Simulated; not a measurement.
# KLuS2, LDA: a self-consistent calculation at fixed positions

Program: an electronic-structure code (development build), plane waves with its own PAW datasets. The cell is a known structure type with other elements put in, at an estimated volume. It was generated, and needn't be a real material.

## Input

Lengths are in Å, energies in eV and positions fractional. Keys for the starting density, mixing and convergence are left out.

```yaml
crystal:
  lattice:
    - [1.982414, 3.433639, 0.0]
    - [-1.982414, 3.433639, 0.0]
    - [0.0, -2.289093, 7.259692]
  atoms:
    - { symbol: K, position: [0.0, 0.0, 0.0] }
    - { symbol: Lu, position: [0.5, 0.5, 0.5] }
    - { symbol: S, position: [0.23376, 0.23376, 0.70128] }
    - { symbol: S, position: [0.76624, 0.76624, 0.29872] }
kpoints:
  mp_grid: { grid: [5, 5, 3], shift: [0.0, 0.0, 0.5] }
magnetization:
  spin_polarized: false
scf:
  occupations: { method: cold, width: 0.2242 }
  lower_state_search: "off"
hamiltonian:
  pseudopotentials: { kind: paw }
  xc: lda
basis:
  ecutwfc: 420
```

## Result

- Free energy: -17735.9234 eV per cell, -4433.9808 eV per atom (its zero depends on the PAW datasets)
- Energy extrapolated to zero smearing: -17735.9234 eV per cell
- Valence electrons: 46
- k-points at the start of the run: 24
- Spin: not polarised

Electrons near each atom are the smooth valence density's integral over a sphere (radii in Å: K 1.40, Lu 1.40, S 1.32). The spheres may overlap, only waves up to 11 Å⁻¹ are summed, and the values aren't ionic charges.

| Atom | Electrons |
|---|---|
| K 1 | 7.87 |
| Lu 2 | 22.85 |
| S 3 | 5.37 |
| S 4 | 5.37 |

Long-wave Fourier components of the smooth valence density, as its integral over the cell times exp(-iG·r), in electrons:

| h k l | d, Å | Re | Im |
|---|---|---|---|
| 0 0 1 | 7.260 | -18.3 | 0.00 |
| 0 0 2 | 3.630 | 18.9 | 0.00 |
| 1 1 -1 | 3.392 | -12.0 | 0.00 |
| 0 1 0 | 3.392 | -12.0 | 0.00 |
| 1 0 0 | 3.392 | -12.0 | 0.00 |
| 0 1 -1 | 3.275 | 17.4 | 0.00 |
| 1 1 0 | 3.275 | 17.4 | 0.00 |
| 1 0 -1 | 3.275 | 17.4 | 0.00 |
| 0 1 1 | 2.904 | 26.4 | 0.00 |
| 1 0 1 | 2.904 | 26.4 | 0.00 |
| 1 1 -2 | 2.904 | 26.4 | 0.00 |
| 0 1 -2 | 2.697 | -9.42 | 0.00 |
| 1 0 -2 | 2.697 | -9.42 | 0.00 |
| 1 1 1 | 2.697 | -9.42 | 0.00 |

This state isn't known to be the ground state.
